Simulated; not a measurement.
# Mo12P4, PBE: a self-consistent calculation at fixed positions

Program: an electronic-structure code (development build), plane waves with its own PAW datasets. The cell is strained, with displaced atoms. It was generated, and needn't be a real material.

## Input

Lengths are in Å, energies in eV and positions fractional. Keys for the starting density, mixing and convergence are left out.

```yaml
crystal:
  lattice:
    - [-0.102544, 0.113636, 4.719986]
    - [4.729977, -4.87574, 2.140602]
    - [4.98655, 5.029768, -2.348736]
  atoms:
    - { symbol: Mo, position: [0.370488, 0.003293, 0.205697] }
    - { symbol: Mo, position: [0.653752, 0.187472, 0.003809] }
    - { symbol: Mo, position: [0.170909, 0.005428, 0.819598] }
    - { symbol: Mo, position: [0.816911, 0.805181, 0.988047] }
    - { symbol: Mo, position: [0.576245, 0.997988, 0.605511] }
    - { symbol: Mo, position: [0.427378, 0.60169, 0.004447] }
    - { symbol: Mo, position: [0.963378, 0.018828, 0.409629] }
    - { symbol: Mo, position: [0.014564, 0.407489, 0.995339] }
    - { symbol: Mo, position: [0.511297, 0.340965, 0.348527] }
    - { symbol: Mo, position: [0.14807, 0.35571, 0.652125] }
    - { symbol: Mo, position: [0.485666, 0.639202, 0.63677] }
    - { symbol: Mo, position: [0.839903, 0.647806, 0.351194] }
    - { symbol: P, position: [0.000937, 0.312447, 0.293673] }
    - { symbol: P, position: [0.726298, 0.278058, 0.702763] }
    - { symbol: P, position: [0.973104, 0.715262, 0.708606] }
    - { symbol: P, position: [0.29205, 0.70544, 0.276392] }
kpoints:
  mp_grid: { grid: [4, 3, 3], shift: [0.5, 0.5, 0.0] }
magnetization:
  spin_polarized: false
scf:
  occupations: { method: fermi_dirac }
  lower_state_search: "off"
hamiltonian:
  pseudopotentials: { kind: paw }
  xc: pbe
basis:
  ecutwfc: 420
```

## Result

- Free energy: -62499.2064 eV per cell, -3906.2004 eV per atom (its zero depends on the PAW datasets)
- Energy extrapolated to zero smearing: -62499.0156 eV per cell
- Valence electrons: 188
- k-points at the start of the run: 18
- Spin: not polarised

Electrons near each atom are the smooth valence density's integral over a sphere (radii in Å: Mo 1.40, P 1.39). The spheres may overlap, only waves up to 11 Å⁻¹ are summed, and the values aren't ionic charges.

| Atom | Electrons |
|---|---|
| Mo 1 | 12.90 |
| Mo 2 | 12.86 |
| Mo 3 | 12.88 |
| Mo 4 | 12.92 |
| Mo 5 | 13.10 |
| Mo 6 | 13.01 |
| Mo 7 | 12.92 |
| Mo 8 | 13.00 |
| Mo 9 | 13.06 |
| Mo 10 | 12.96 |
| Mo 11 | 12.89 |
| Mo 12 | 13.02 |
| P 13 | 5.63 |
| P 14 | 5.64 |
| P 15 | 5.54 |
| P 16 | 5.46 |

Long-wave Fourier components of the smooth valence density, as its integral over the cell times exp(-iG·r), in electrons:

| h k l | d, Å | Re | Im |
|---|---|---|---|
| 0 0 1 | 7.084 | 4.14 | 0.26 |
| 0 1 0 | 6.856 | 4.12 | -1.82 |
| 0 1 -1 | 5.003 | -2.68 | 0.92 |
| 0 1 1 | 4.853 | -4.44 | 2.13 |
| 1 0 0 | 4.345 | -6.08 | 3.83 |
| 1 0 -1 | 4.315 | -4.84 | -2.79 |
| 1 1 -1 | 4.187 | -4.17 | -0.13 |
| 1 1 0 | 4.168 | -5.78 | -1.31 |
| 0 0 2 | 3.542 | 10.1 | 1.75 |
| 0 2 0 | 3.428 | 10.3 | -4.10 |
| 1 -1 0 | 3.316 | 5.91 | 3.85 |
| 1 0 1 | 3.295 | 9.37 | 2.32 |
| 1 -1 -1 | 3.281 | 8.37 | -1.52 |
| 1 0 -2 | 3.256 | 10.6 | -0.80 |

This state isn't known to be the ground state.
